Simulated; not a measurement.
# Tm2As2, PBE +U: a self-consistent calculation at fixed positions

Program: an electronic-structure code (development build), plane waves with its own PAW datasets. The cell is a known structure type with other elements put in, at an estimated volume. It was generated, and needn't be a real material.

## Input

Lengths are in Å, energies in eV and positions fractional. Keys for the starting density, mixing and convergence are left out.

```yaml
crystal:
  lattice:
    - [5.76649741, 2.88324871, 2.88324871]
    - [2.88324871, 5.76649741, 2.88324871]
    - [2.88324871, 2.88324871, 5.76649741]
  atoms:
    - { symbol: Tm, position: [0.0, 0.0, 0.0], spin: 2.0 }
    - { symbol: Tm, position: [0.5, 0.5, 0.5], spin: 2.0 }
    - { symbol: As, position: [0.25, 0.25, 0.25] }
    - { symbol: As, position: [0.75, 0.75, 0.75] }
kpoints:
  mp_grid: { grid: [5, 5, 5], shift: [0.0, 0.0, 0.0] }
magnetization:
  spin_polarized: true
scf:
  occupations: { method: gaussian, width: 0.051 }
hamiltonian:
  pseudopotentials: { kind: paw }
  xc: pbe
  hubbard:
    projectors: all-electron-ortho-atomic
    sites: [{ species: Tm, l: f, u_eff: 4.98 }]
basis:
  ecutwfc: 420
```

## Result

- Free energy: -35538.9456 eV per cell, -8884.7364 eV per atom (its zero depends on the PAW datasets)
- Energy extrapolated to zero smearing: -35538.9405 eV per cell
- Valence electrons: 76
- k-points at the start of the run: 63 (the crystal's symmetry wasn't imposed)
- Spin: collinear
- Total spin moment of the cell: about 3.8 μB

Electrons near each atom are the smooth valence density's integral over a sphere (radii in Å: Tm 1.40, As 1.40). The spheres may overlap, only waves up to 11 Å⁻¹ are summed, and the values aren't ionic charges. The spin moments are the program's own, from other spheres that don't overlap.

| Atom | Electrons | Spin moment, μB |
|---|---|---|
| Tm 1 | 20.69 | 1.84 |
| Tm 2 | 20.69 | 1.84 |
| As 3 | 14.19 | 0.00 |
| As 4 | 14.19 | 0.00 |

Long-wave Fourier components of the smooth valence density, as its integral over the cell times exp(-iG·r), in electrons:

| h k l | d, Å | Re | Im |
|---|---|---|---|
| 2 2 2 | 3.329 | 11.4 | 0.00 |
| 1 0 1 | 3.329 | 11.4 | 0.00 |
| 1 1 0 | 3.329 | 11.4 | 0.00 |
| 0 1 1 | 3.329 | 11.4 | 0.00 |
| 1 1 2 | 2.883 | 50.1 | 0.00 |
| 2 1 1 | 2.883 | 50.1 | 0.00 |
| 1 2 1 | 2.883 | 50.1 | 0.00 |
| 3 2 3 | 2.039 | 37.9 | 0.00 |
| 3 3 2 | 2.039 | 37.9 | 0.00 |
| 2 3 3 | 2.039 | 37.9 | 0.00 |
| 0 1 -1 | 2.039 | 37.9 | 0.00 |
| 1 0 -1 | 2.039 | 37.9 | 0.00 |
| 1 -1 0 | 2.039 | 37.9 | 0.00 |
| 3 3 4 | 1.739 | 7.63 | 0.00 |

This state isn't known to be the ground state. An open f shell has many self-consistent states, and a run often ends in a higher one.
